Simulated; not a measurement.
# HoAu2Ge2, PBE: a self-consistent calculation at fixed positions

Program: an electronic-structure code (development build), plane waves with its own PAW datasets. The cell is a known structure type with other elements put in, then strained and with its atoms displaced. It was generated, and needn't be a real material.

## Input

Lengths are in Å, energies in eV and positions fractional. Keys for the starting density, mixing and convergence are left out.

```yaml
crystal:
  lattice:
    - [0.033684, 4.447666, 0.012517]
    - [4.3441, 0.033684, 0.022944]
    - [2.1624, 2.226222, -5.123332]
  atoms:
    - { symbol: Ho, position: [0.052394, 0.00558, 0.982709] }
    - { symbol: Au, position: [0.701425, 0.16351, 0.483238] }
    - { symbol: Au, position: [0.230109, 0.821301, 0.55634] }
    - { symbol: Ge, position: [0.390646, 0.417703, 0.232356] }
    - { symbol: Ge, position: [0.572696, 0.682745, 0.743689] }
kpoints:
  mp_grid: { grid: [5, 5, 4], shift: [0.5, 0.5, 0.5] }
magnetization:
  spin_polarized: false
scf:
  occupations: { method: fermi_dirac }
  lower_state_search: "off"
hamiltonian:
  pseudopotentials: { kind: paw }
  xc: pbe
basis:
  ecutwfc: 420
```

## Result

- Free energy: -46203.4556 eV per cell, -9240.6911 eV per atom (its zero depends on the PAW datasets)
- Energy extrapolated to zero smearing: -46203.0976 eV per cell
- Valence electrons: 87
- k-points at the start of the run: 50
- Spin: not polarised

Electrons near each atom are the smooth valence density's integral over a sphere (radii in Å: Ho 1.40, Au 1.40, Ge 1.40). The spheres may overlap, only waves up to 11 Å⁻¹ are summed, and the values aren't ionic charges.

| Atom | Electrons |
|---|---|
| Ho 1 | 18.96 |
| Au 2 | 18.54 |
| Au 3 | 18.41 |
| Ge 4 | 13.17 |
| Ge 5 | 14.25 |

Long-wave Fourier components of the smooth valence density, as its integral over the cell times exp(-iG·r), in electrons:

| h k l | d, Å | Re | Im |
|---|---|---|---|
| 0 0 1 | 5.141 | -12.4 | 5.85 |
| 1 0 0 | 4.090 | -6.03 | -8.00 |
| 1 0 1 | 4.074 | 12.2 | -5.15 |
| 0 1 0 | 4.016 | 15.3 | 4.77 |
| 0 1 1 | 3.986 | -19.4 | 6.68 |
| 1 1 1 | 3.131 | 16.6 | -8.29 |
| 1 -1 0 | 3.084 | 8.68 | 0.25 |
| 1 0 -1 | 2.722 | 18.0 | -6.02 |
| 1 0 2 | 2.707 | 15.5 | 2.81 |
| 0 1 -1 | 2.704 | 19.0 | -7.73 |
| 1 1 0 | 2.688 | 31.6 | -0.52 |
| 0 1 2 | 2.677 | 40.0 | -3.00 |
| 1 1 2 | 2.661 | 20.9 | -1.59 |
| 1 -1 1 | 2.649 | 29.1 | -3.44 |

This state isn't known to be the ground state.
